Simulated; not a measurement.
# LuTl6Tm, a composed functional: a self-consistent calculation at fixed positions

Program: an electronic-structure code (development build), plane waves with its own PAW datasets. The cell is a stack of two films. It was generated, and needn't be a real material.

## Input

Lengths are in Å, energies in eV and positions fractional. Keys for the starting density, mixing and convergence are left out.

```yaml
crystal:
  lattice:
    - [4.530666, 0.024466, -0.024072]
    - [0.024466, 4.57676, -0.032664]
    - [-0.049024, -0.066523, 9.156273]
  atoms:
    - { symbol: Lu, position: [0.344806, 0.806835, 0.347657] }
    - { symbol: Tl, position: [0.352361, 0.247819, 0.12914] }
    - { symbol: Tl, position: [0.844507, 0.754505, 0.092579] }
    - { symbol: Tl, position: [0.877539, 0.262455, 0.388447] }
    - { symbol: Tl, position: [0.581825, 0.901124, 0.881185] }
    - { symbol: Tl, position: [0.045949, 0.357567, 0.865665] }
    - { symbol: Tl, position: [0.056404, 0.926721, 0.627777] }
    - { symbol: Tm, position: [0.484827, 0.386426, 0.6267] }
kpoints:
  mp_grid: { grid: [4, 4, 2], shift: [0.5, 0.0, 0.5] }
magnetization:
  spin_polarized: false
scf:
  occupations: { method: gaussian, width: 0.0584 }
  lower_state_search: "off"
hamiltonian:
  pseudopotentials: { kind: paw }
  xc: { exchange: { rpbe: 0.87, rpw86: 0.13 }, correlation: pbe }
basis:
  ecutwfc: 420
```

## Result

- Free energy: -96485.7961 eV per cell, -12060.7245 eV per atom (its zero depends on the PAW datasets)
- Energy extrapolated to zero smearing: -96485.7839 eV per cell
- Valence electrons: 126
- k-points at the start of the run: 16
- Spin: not polarised

Electrons near each atom are the smooth valence density's integral over a sphere (radii in Å: Lu 1.40, Tl 1.40, Tm 1.40). The spheres may overlap, only waves up to 11 Å⁻¹ are summed, and the values aren't ionic charges.

| Atom | Electrons |
|---|---|
| Lu 1 | 22.91 |
| Tl 2 | 11.46 |
| Tl 3 | 11.61 |
| Tl 4 | 11.48 |
| Tl 5 | 11.63 |
| Tl 6 | 11.49 |
| Tl 7 | 11.52 |
| Tm 8 | 21.00 |

Long-wave Fourier components of the smooth valence density, as its integral over the cell times exp(-iG·r), in electrons:

| h k l | d, Å | Re | Im |
|---|---|---|---|
| 0 0 1 | 9.155 | -11.4 | -1.10 |
| 0 0 2 | 4.578 | -3.15 | 1.05 |
| 0 1 0 | 4.576 | 2.95 | -0.33 |
| 1 0 0 | 4.530 | -14.1 | -13.3 |
| 0 1 -1 | 4.117 | -12.7 | 11.1 |
| 1 0 -1 | 4.077 | 16.9 | 10.6 |
| 0 1 1 | 4.070 | 17.7 | -6.53 |
| 1 0 1 | 4.043 | 0.72 | 11.1 |
| 0 1 -2 | 3.260 | 13.9 | -14.5 |
| 1 0 -2 | 3.237 | 2.13 | 2.83 |
| 1 1 0 | 3.237 | 8.22 | -3.91 |
| 0 1 2 | 3.213 | -16.0 | 9.71 |
| 1 0 2 | 3.203 | 7.69 | 15.7 |
| 1 -1 0 | 3.203 | 1.75 | -0.76 |

This state isn't known to be the ground state.
